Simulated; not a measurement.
# S2YbNa, PBE: a self-consistent calculation at fixed positions

Program: an electronic-structure code (development build), plane waves with its own PAW datasets. The cell is strained, with displaced atoms. It was generated, and needn't be a real material.

## Input

Lengths are in Å, energies in eV and positions fractional. Keys for the starting density, mixing and convergence are left out.

```yaml
crystal:
  lattice:
    - [3.922246, -0.010208, 0.00335]
    - [-1.969964, 3.325245, 0.048082]
    - [-1.958358, 1.20978, 6.721834]
  atoms:
    - { symbol: S, position: [0.112913, 0.648541, 0.803359] }
    - { symbol: S, position: [0.726265, 0.247279, 0.19782] }
    - { symbol: Yb, position: [0.92349, 0.988322, 0.949961] }
    - { symbol: Na, position: [0.503416, 0.525667, 0.470659] }
kpoints:
  mp_grid: { grid: [5, 6, 3], shift: [0.5, 0.0, 0.0] }
magnetization:
  spin_polarized: false
scf:
  occupations: { method: fermi_dirac }
  lower_state_search: "off"
hamiltonian:
  pseudopotentials: { kind: paw }
  xc: pbe
basis:
  ecutwfc: 420
```

## Result

- Free energy: -17090.2581 eV per cell, -4272.5645 eV per atom (its zero depends on the PAW datasets)
- Energy extrapolated to zero smearing: -17090.1634 eV per cell
- Valence electrons: 45
- k-points at the start of the run: 46
- Spin: not polarised

Electrons near each atom are the smooth valence density's integral over a sphere (radii in Å: S 1.32, Yb 1.40, Na 1.40). The spheres may overlap, only waves up to 11 Å⁻¹ are summed, and the values aren't ionic charges.

| Atom | Electrons |
|---|---|
| S 1 | 5.69 |
| S 2 | 5.32 |
| Yb 3 | 22.39 |
| Na 4 | 8.25 |

Long-wave Fourier components of the smooth valence density, as its integral over the cell times exp(-iG·r), in electrons:

| h k l | d, Å | Re | Im |
|---|---|---|---|
| 0 0 1 | 6.705 | 16.0 | 5.15 |
| 0 0 2 | 3.352 | 15.5 | 12.9 |
| 1 -1 -1 | 3.345 | 8.04 | 1.54 |
| 1 0 0 | 3.332 | 10.5 | 9.24 |
| 0 1 0 | 3.259 | 8.50 | 1.78 |
| 1 -1 0 | 3.195 | 16.5 | 6.62 |
| 0 1 1 | 3.180 | 16.9 | 4.65 |
| 1 0 -1 | 3.179 | 19.4 | -0.88 |
| 1 -1 -2 | 2.826 | 25.3 | -4.23 |
| 1 0 1 | 2.821 | 21.7 | 14.7 |
| 0 1 -1 | 2.733 | 24.3 | -4.64 |
| 0 1 2 | 2.598 | 3.99 | 7.89 |
| 1 -1 1 | 2.573 | 4.14 | 7.59 |
| 1 0 -2 | 2.562 | 5.99 | -1.45 |

This state isn't known to be the ground state.
